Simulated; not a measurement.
# Ni2Na2F6, PBE: a self-consistent calculation at fixed positions

Program: an electronic-structure code (development build), plane waves with its own PAW datasets. The cell is strained, with displaced atoms. It was generated, and needn't be a real material.

## Input

Lengths are in Å, energies in eV and positions fractional. Keys for the starting density, mixing and convergence are left out.

```yaml
crystal:
  lattice:
    - [3.142366, -0.039713, 0.044191]
    - [1.637079, -5.059588, 0.028827]
    - [-0.107857, 0.0099, -7.642977]
  atoms:
    - { symbol: Ni, position: [0.963677, 0.998351, 0.998041] }
    - { symbol: Ni, position: [0.999274, 0.988952, 0.481287] }
    - { symbol: Na, position: [0.247978, 0.505542, 0.758015] }
    - { symbol: Na, position: [0.752407, 0.509729, 0.238742] }
    - { symbol: F, position: [0.010261, 0.150494, 0.745624] }
    - { symbol: F, position: [0.09234, 0.852003, 0.241089] }
    - { symbol: F, position: [0.660797, 0.75547, 0.947656] }
    - { symbol: F, position: [0.33793, 0.254074, 0.443299] }
    - { symbol: F, position: [0.364545, 0.256124, 0.07405] }
    - { symbol: F, position: [0.661243, 0.731578, 0.556493] }
kpoints:
  mp_grid: { grid: [6, 4, 3], shift: [0.5, 0.5, 0.0] }
magnetization:
  spin_polarized: false
scf:
  occupations: { method: fermi_dirac }
  lower_state_search: "off"
hamiltonian:
  pseudopotentials: { kind: paw }
  xc: pbe
basis:
  ecutwfc: 420
```

## Result

- Free energy: -19504.7271 eV per cell, -1950.4727 eV per atom (its zero depends on the PAW datasets)
- Energy extrapolated to zero smearing: -19504.5393 eV per cell
- Valence electrons: 96
- k-points at the start of the run: 36
- Spin: not polarised

Electrons near each atom are the smooth valence density's integral over a sphere (radii in Å: Ni 1.38, Na 1.40, F 0.96). The spheres may overlap, only waves up to 11 Å⁻¹ are summed, and the values aren't ionic charges.

| Atom | Electrons |
|---|---|
| Ni 1 | 17.58 |
| Ni 2 | 17.37 |
| Na 3 | 8.30 |
| Na 4 | 8.31 |
| F 5 | 6.66 |
| F 6 | 6.71 |
| F 7 | 6.71 |
| F 8 | 6.67 |
| F 9 | 6.69 |
| F 10 | 6.67 |

Long-wave Fourier components of the smooth valence density, as the integral over the cell of the density times exp(-iG·r), in electrons:

| h k l | d, Å | Re | Im |
|---|---|---|---|
| 0 0 1 | 7.641 | 1.06 | -2.60 |
| 0 1 0 | 5.038 | 22.9 | 1.85 |
| 0 1 -1 | 4.210 | -1.07 | 1.60 |
| 0 1 1 | 4.202 | 1.42 | -1.75 |
| 0 0 2 | 3.820 | 20.2 | 1.32 |
| 0 1 -2 | 3.047 | 33.4 | -2.27 |
| 0 1 2 | 3.041 | 32.2 | 5.40 |
| 1 1 0 | 3.021 | 16.5 | 2.04 |
| 1 0 0 | 2.977 | 24.4 | 0.26 |
| 1 1 -1 | 2.836 | 2.10 | 5.92 |
| 1 0 -1 | 2.799 | -4.66 | 3.42 |
| 1 1 1 | 2.783 | -1.72 | 0.83 |
| 1 0 1 | 2.750 | 3.30 | 3.66 |
| 0 0 3 | 2.547 | -3.09 | -4.72 |

This state isn't known to be the ground state. Spin polarisation was switched off, and a magnetic state may lie much lower.
